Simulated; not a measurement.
# LiBC4N4, a composed functional: a self-consistent calculation at fixed positions

Program: an electronic-structure code (development build), plane waves with its own PAW datasets. The cell is disordered. It was generated, and needn't be a real material.

## Input

Lengths are in Å, energies in eV and positions fractional. Keys for the starting density, mixing and convergence are left out.

```yaml
crystal:
  lattice:
    - [6.534002, 0.886184, -1.089799]
    - [-0.356574, 5.328926, -0.252646]
    - [0.290129, 1.235796, 5.024476]
  atoms:
    - { symbol: Li, position: [0.799098, 0.151047, 0.876293] }
    - { symbol: B, position: [0.58687, 0.667846, 0.882842] }
    - { symbol: C, position: [0.616515, 0.34093, 0.32751] }
    - { symbol: C, position: [0.269734, 0.307654, 0.09757] }
    - { symbol: C, position: [0.332342, 0.024979, 0.615021] }
    - { symbol: C, position: [0.170662, 0.788714, 0.048253] }
    - { symbol: "N", position: [0.221621, 0.48492, 0.607538] }
    - { symbol: "N", position: [0.552223, 0.892535, 0.280376] }
    - { symbol: "N", position: [0.858164, 0.626007, 0.503015] }
    - { symbol: "N", position: [0.983969, 0.054563, 0.40956] }
kpoints:
  mp_grid: { grid: [3, 4, 4], shift: [0.5, 0.5, 0.5] }
magnetization:
  spin_polarized: false
scf:
  occupations: { method: fermi_dirac }
  lower_state_search: "off"
hamiltonian:
  pseudopotentials: { kind: paw }
  xc: { exchange: r2scan, correlation: pbe }
basis:
  ecutwfc: 500
```

## Result

- Free energy: -2856.8616 eV per cell, -285.6862 eV per atom (its zero depends on the PAW datasets)
- Energy extrapolated to zero smearing: -2856.7281 eV per cell
- Valence electrons: 42
- k-points at the start of the run: 24
- Spin: not polarised

Electrons near each atom are the smooth valence density's integral over a sphere (radii in Å: Li 1.40, B 1.15, C 1.06, N 1.02). The spheres may overlap, only waves up to 11 Å⁻¹ are summed, and the values aren't ionic charges.

| Atom | Electrons |
|---|---|
| Li 1 | 2.16 |
| B 2 | 1.79 |
| C 3 | 2.84 |
| C 4 | 2.80 |
| C 5 | 2.81 |
| C 6 | 2.77 |
| N 7 | 4.06 |
| N 8 | 4.11 |
| N 9 | 4.06 |
| N 10 | 4.09 |

Long-wave Fourier components of the smooth valence density, as its integral over the cell times exp(-iG·r), in electrons:

| h k l | d, Å | Re | Im |
|---|---|---|---|
| 1 0 0 | 6.639 | -0.44 | -2.61 |
| 0 1 0 | 5.230 | 1.43 | 0.87 |
| 0 0 1 | 5.070 | -7.35 | -4.35 |
| 1 1 0 | 4.301 | -1.88 | 0.54 |
| 1 0 -1 | 4.211 | -6.26 | -4.52 |
| 0 1 1 | 4.056 | 0.41 | -3.90 |
| 1 -1 0 | 3.940 | 1.03 | 0.98 |
| 1 0 1 | 3.869 | -0.43 | 0.07 |
| 1 -1 -1 | 3.462 | -0.80 | 3.14 |
| 1 1 1 | 3.461 | 3.09 | 0.03 |
| 0 1 -1 | 3.331 | 0.99 | 3.06 |
| 2 0 0 | 3.320 | -3.06 | -1.03 |
| 1 1 -1 | 3.125 | 4.13 | 1.01 |
| 2 1 0 | 2.924 | 7.85 | 3.85 |

This state isn't known to be the ground state.
